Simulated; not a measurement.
# O6W2, PBEsol with spin-orbit coupling: a self-consistent calculation at fixed positions

Program: an electronic-structure code (development build), plane waves with its own PAW datasets. The cell is strained, with displaced atoms. It was generated, and needn't be a real material.

## Input

Lengths are in Å, energies in eV and positions fractional. Keys for the starting density, mixing and convergence are left out.

```yaml
crystal:
  lattice:
    - [5.71326087, 0.02853127, 0.07450849]
    - [0.02853127, 5.77999738, -0.16618767]
    - [0.05020408, -0.11197784, 3.80009695]
  atoms:
    - { symbol: O, position: [0.24856895, 0.24795527, 0.47484394] }
    - { symbol: O, position: [0.74770102, 0.75000711, 0.5157864] }
    - { symbol: W, position: [0.25033107, 0.25072719, 0.92746685], spin: 1, spin_axis: [0.0132, -0.02945, 0.99948] }
    - { symbol: W, position: [0.74715335, 0.74896963, 0.07585019], spin: 1, spin_axis: [0.0132, -0.02945, 0.99948] }
    - { symbol: O, position: [0.99666047, 0.0010384, 0.99998174] }
    - { symbol: O, position: [0.50043048, 0.99692102, 0.00238073] }
    - { symbol: O, position: [0.49838381, 0.49695582, 0.00421535] }
    - { symbol: O, position: [0.00108081, 0.49994551, 0.99904732] }
kpoints:
  mp_grid: { grid: [3, 3, 5], shift: [0.0, 0.5, 0.0] }
magnetization:
  noncollinear: true
  spin_orbit: true
scf:
  occupations: { method: fermi_dirac }
hamiltonian:
  pseudopotentials: { kind: paw_fr }
  xc: pbesol
basis:
  ecutwfc: 420
```

## Result

- Free energy: -23925.9813 eV per cell, -2990.7477 eV per atom (its zero depends on the PAW datasets)
- Energy extrapolated to zero smearing: -23925.9769 eV per cell
- Valence electrons: 64
- k-points at the start of the run: 45
- Spin: spinor wavefunctions, with every site's spin moment under 0.01 μB

Electrons near each atom are the smooth valence density's integral over a sphere (radii in Å: O 0.95, W 1.40). The spheres may overlap, only waves up to 11 Å⁻¹ are summed, and the values aren't ionic charges.

| Atom | Electrons |
|---|---|
| O 1 | 5.83 |
| O 2 | 5.88 |
| W 3 | 13.01 |
| W 4 | 13.16 |
| O 5 | 5.58 |
| O 6 | 5.60 |
| O 7 | 5.61 |
| O 8 | 5.62 |

Long-wave Fourier components of the smooth valence density, as the integral over the cell of the density times exp(-iG·r), in electrons:

| h k l | d, Å | Re | Im |
|---|---|---|---|
| 0 1 0 | 5.772 | -0.04 | -0.05 |
| 1 0 0 | 5.712 | -0.24 | 0.03 |
| 1 1 0 | 4.083 | -28.5 | -0.17 |
| 1 -1 0 | 4.038 | 28.4 | 0.44 |
| 0 0 1 | 3.794 | 25.7 | -0.64 |
| 0 1 -1 | 3.259 | -5.92 | -0.14 |
| 1 0 1 | 3.200 | 5.57 | 0.20 |
| 1 0 -1 | 3.122 | -5.65 | -0.32 |
| 0 1 1 | 3.089 | 5.35 | -0.10 |
| 0 2 0 | 2.886 | -4.85 | 0.16 |
| 2 0 0 | 2.856 | -4.76 | -0.23 |
| 1 -1 1 | 2.851 | 3.33 | -0.21 |
| 1 1 -1 | 2.811 | -3.15 | -0.11 |
| 1 1 1 | 2.749 | -3.21 | 0.50 |

This state isn't known to be the ground state.
